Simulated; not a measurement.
# O2Cd2Ir2F2, r2SCAN: a self-consistent calculation at fixed positions

Program: an electronic-structure code (development build), plane waves with its own PAW datasets. The cell is a known structure type with other elements put in, at an estimated volume. It was generated, and needn't be a real material.

## Input

Lengths are in Å, energies in eV and positions fractional. Keys for the starting density, mixing and convergence are left out.

```yaml
crystal:
  lattice:
    - [3.84766, 0.0, 0.0]
    - [0.0, 3.84766, 0.0]
    - [0.0, 0.0, 8.184009]
  atoms:
    - { symbol: O, position: [0.25, 0.25, 0.35865] }
    - { symbol: O, position: [0.75, 0.75, 0.64135] }
    - { symbol: Cd, position: [0.25, 0.75, 0.0] }
    - { symbol: Cd, position: [0.75, 0.25, 0.0] }
    - { symbol: Ir, position: [0.25, 0.25, 0.81486] }
    - { symbol: Ir, position: [0.75, 0.75, 0.18514] }
    - { symbol: F, position: [0.25, 0.75, 0.5] }
    - { symbol: F, position: [0.75, 0.25, 0.5] }
kpoints:
  mp_grid: { grid: [5, 5, 3], shift: [0.5, 0.5, 0.5] }
magnetization:
  spin_polarized: false
scf:
  occupations: { method: fermi_dirac }
  lower_state_search: "off"
hamiltonian:
  pseudopotentials: { kind: paw }
  xc: r2scan
basis:
  ecutwfc: 500
```

## Result

- Free energy: -43165.4746 eV per cell, -5395.6843 eV per atom (its zero depends on the PAW datasets)
- Energy extrapolated to zero smearing: -43165.2540 eV per cell
- Valence electrons: 100
- k-points at the start of the run: 12
- Spin: not polarised

Electrons near each atom are the smooth valence density's integral over a sphere (radii in Å: O 0.95, Cd 1.40, Ir 1.40, F 0.96). The spheres may overlap, only waves up to 11 Å⁻¹ are summed, and the values aren't ionic charges.

| Atom | Electrons |
|---|---|
| O 1 | 5.10 |
| O 2 | 5.10 |
| Cd 3 | 19.55 |
| Cd 4 | 19.55 |
| Ir 5 | 15.95 |
| Ir 6 | 15.95 |
| F 7 | 6.44 |
| F 8 | 6.44 |

Long-wave Fourier components of the smooth valence density, as its integral over the cell times exp(-iG·r), in electrons:

| h k l | d, Å | Re | Im |
|---|---|---|---|
| 0 0 1 | 8.184 | 29.0 | 0.00 |
| 0 0 2 | 4.092 | 25.0 | 0.00 |
| 0 1 1 | 3.482 | 13.4 | 0.00 |
| 0 1 -1 | 3.482 | -13.4 | 0.00 |
| 1 0 1 | 3.482 | 13.4 | 0.00 |
| 1 0 -1 | 3.482 | -13.4 | 0.00 |
| 0 1 2 | 2.803 | 21.8 | 0.00 |
| 0 1 -2 | 2.803 | -21.8 | 0.00 |
| 1 0 2 | 2.803 | 21.8 | 0.00 |
| 1 0 -2 | 2.803 | -21.8 | 0.00 |
| 0 0 3 | 2.728 | 4.59 | 0.00 |
| 1 1 0 | 2.721 | 9.25 | 0.00 |
| 1 -1 0 | 2.721 | -9.25 | 0.00 |
| 1 1 1 | 2.582 | 12.0 | 0.00 |

This state isn't known to be the ground state.
